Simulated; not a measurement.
# ErP, PBEsol +U with spin-orbit coupling: a self-consistent calculation at fixed positions

Program: an electronic-structure code (development build), plane waves with its own PAW datasets. The cell is a known structure type with other elements put in, at an estimated volume. It was generated, and needn't be a real material.

## Input

Lengths are in Å, energies in eV and positions fractional. Keys for the starting density, mixing and convergence are left out.

```yaml
crystal:
  lattice:
    - [0.0, 2.80753403, 2.80753403]
    - [2.80753403, 0.0, 2.80753403]
    - [2.80753403, 2.80753403, 0.0]
  atoms:
    - { symbol: Er, position: [0.0, 0.0, 0.0] }
    - { symbol: P, position: [0.5, 0.5, 0.5] }
kpoints:
  mp_grid: { grid: [6, 6, 6], shift: [0.0, 0.0, 0.0] }
magnetization:
  noncollinear: true
  spin_orbit: true
scf:
  occupations: { method: gaussian, width: 0.0187 }
hamiltonian:
  pseudopotentials: { kind: paw_fr }
  xc: pbesol
  hubbard:
    projectors: all-electron-ortho-atomic
    sites: [{ species: Er, l: f, u_eff: 5.83 }]
basis:
  ecutwfc: 420
```

## Result

- Free energy: -12727.8870 eV per cell, -6363.9435 eV per atom (its zero depends on the PAW datasets)
- Energy extrapolated to zero smearing: -12727.8868 eV per cell
- Valence electrons: 27
- k-points at the start of the run: 112 (the crystal's symmetry wasn't imposed)
- Spin: spinor wavefunctions, with every site's spin moment under 0.01 μB

Electrons near each atom are the smooth valence density's integral over a sphere (radii in Å: Er 1.40, P 1.39). The spheres may overlap, only waves up to 11 Å⁻¹ are summed, and the values aren't ionic charges.

| Atom | Electrons |
|---|---|
| Er 1 | 20.09 |
| P 2 | 4.52 |

Eigenvalues of the Hubbard occupation matrices (spin and orbital together):

- Er 1 4f: 0.00 0.00 0.89 0.89 0.98 0.98 0.99 0.99 0.99 0.99 0.99 0.99 1.00 1.00

Long-wave Fourier components of the smooth valence density, as its integral over the cell times exp(-iG·r), in electrons:

| h k l | d, Å | Re | Im |
|---|---|---|---|
| 0 0 1 | 3.242 | 13.2 | 0.00 |
| 0 1 0 | 3.242 | 13.2 | 0.00 |
| 1 0 0 | 3.242 | 13.2 | 0.00 |
| 1 1 1 | 3.242 | 13.2 | 0.00 |
| 0 1 1 | 2.808 | 15.5 | 0.00 |
| 1 0 1 | 2.808 | 15.5 | 0.00 |
| 1 1 0 | 2.808 | 15.5 | 0.00 |
| 0 1 -1 | 1.985 | 10.5 | 0.00 |
| 1 0 -1 | 1.985 | 10.5 | 0.00 |
| 1 1 2 | 1.985 | 10.5 | 0.00 |
| 1 2 1 | 1.985 | 10.5 | 0.00 |
| 1 -1 0 | 1.985 | 10.5 | 0.00 |
| 2 1 1 | 1.985 | 10.5 | 0.00 |
| 0 1 2 | 1.693 | 8.33 | 0.00 |

A later search on this cell and these settings reached a state 963 meV per atom lower, so the state above isn't the ground state. An open f shell has many self-consistent states, and a run often ends in a higher one.
